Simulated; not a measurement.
# CdRb2Se2O6, PBE: a self-consistent calculation at fixed positions

Program: an electronic-structure code (development build), plane waves with its own PAW datasets. The cell is strained, with displaced atoms. It was generated, and needn't be a real material.

## Input

Lengths are in Å, energies in eV and positions fractional. Keys for the starting density, mixing and convergence are left out.

```yaml
crystal:
  lattice:
    - [5.715896, 0.013971, 0.000364]
    - [-2.845849, 4.929974, -0.022305]
    - [-2.8535, 1.609542, 6.557152]
  atoms:
    - { symbol: Cd, position: [0.015666, 0.999578, 0.008407] }
    - { symbol: Rb, position: [0.810912, 0.197752, 0.410485] }
    - { symbol: Rb, position: [0.182322, 0.798147, 0.587574] }
    - { symbol: Se, position: [0.638456, 0.393192, 0.886438] }
    - { symbol: Se, position: [0.380679, 0.618473, 0.121714] }
    - { symbol: O, position: [0.748644, 0.253197, 0.767727] }
    - { symbol: O, position: [0.736883, 0.70566, 0.763896] }
    - { symbol: O, position: [0.2914, 0.252229, 0.771461] }
    - { symbol: O, position: [0.262083, 0.749803, 0.225685] }
    - { symbol: O, position: [0.708572, 0.754057, 0.224423] }
    - { symbol: O, position: [0.267302, 0.29833, 0.234099] }
kpoints:
  mp_grid: { grid: [4, 4, 3], shift: [0.5, 0.5, 0.0] }
magnetization:
  spin_polarized: false
scf:
  occupations: { method: fermi_dirac }
  lower_state_search: "off"
hamiltonian:
  pseudopotentials: { kind: paw }
  xc: pbe
basis:
  ecutwfc: 420
```

## Result

- Free energy: -29129.8444 eV per cell, -2648.1677 eV per atom (its zero depends on the PAW datasets)
- Energy extrapolated to zero smearing: -29129.8444 eV per cell
- Valence electrons: 106
- k-points at the start of the run: 24
- Spin: not polarised

Electrons near each atom are the smooth valence density's integral over a sphere (radii in Å: Cd 1.40, Rb 1.40, Se 1.40, O 0.95). The spheres may overlap, only waves up to 11 Å⁻¹ are summed, and the values aren't ionic charges.

| Atom | Electrons |
|---|---|
| Cd 1 | 18.61 |
| Rb 2 | 7.47 |
| Rb 3 | 7.47 |
| Se 4 | 17.09 |
| Se 5 | 17.68 |
| O 6 | 5.65 |
| O 7 | 5.90 |
| O 8 | 5.73 |
| O 9 | 5.75 |
| O 10 | 5.86 |
| O 11 | 5.89 |

Long-wave Fourier components of the smooth valence density, as its integral over the cell times exp(-iG·r), in electrons:

| h k l | d, Å | Re | Im |
|---|---|---|---|
| 0 0 1 | 6.564 | 30.9 | -1.46 |
| 1 0 0 | 4.802 | -0.84 | -0.45 |
| 0 1 0 | 4.799 | -2.56 | 0.84 |
| 1 -1 -1 | 4.783 | -0.72 | -0.70 |
| 1 0 -1 | 4.436 | 16.1 | -1.51 |
| 1 -1 0 | 4.421 | 18.4 | -1.28 |
| 0 1 1 | 4.397 | 14.5 | -0.67 |
| 0 1 -1 | 3.502 | -16.3 | 1.53 |
| 1 0 1 | 3.486 | -17.4 | 0.09 |
| 1 -1 -2 | 3.478 | -15.7 | -0.99 |
| 0 0 2 | 3.282 | -7.04 | -2.27 |
| 1 0 -2 | 3.090 | 41.3 | -0.23 |
| 1 -1 1 | 3.086 | 42.7 | -2.56 |
| 0 1 2 | 3.066 | 40.2 | -2.13 |

This state isn't known to be the ground state.
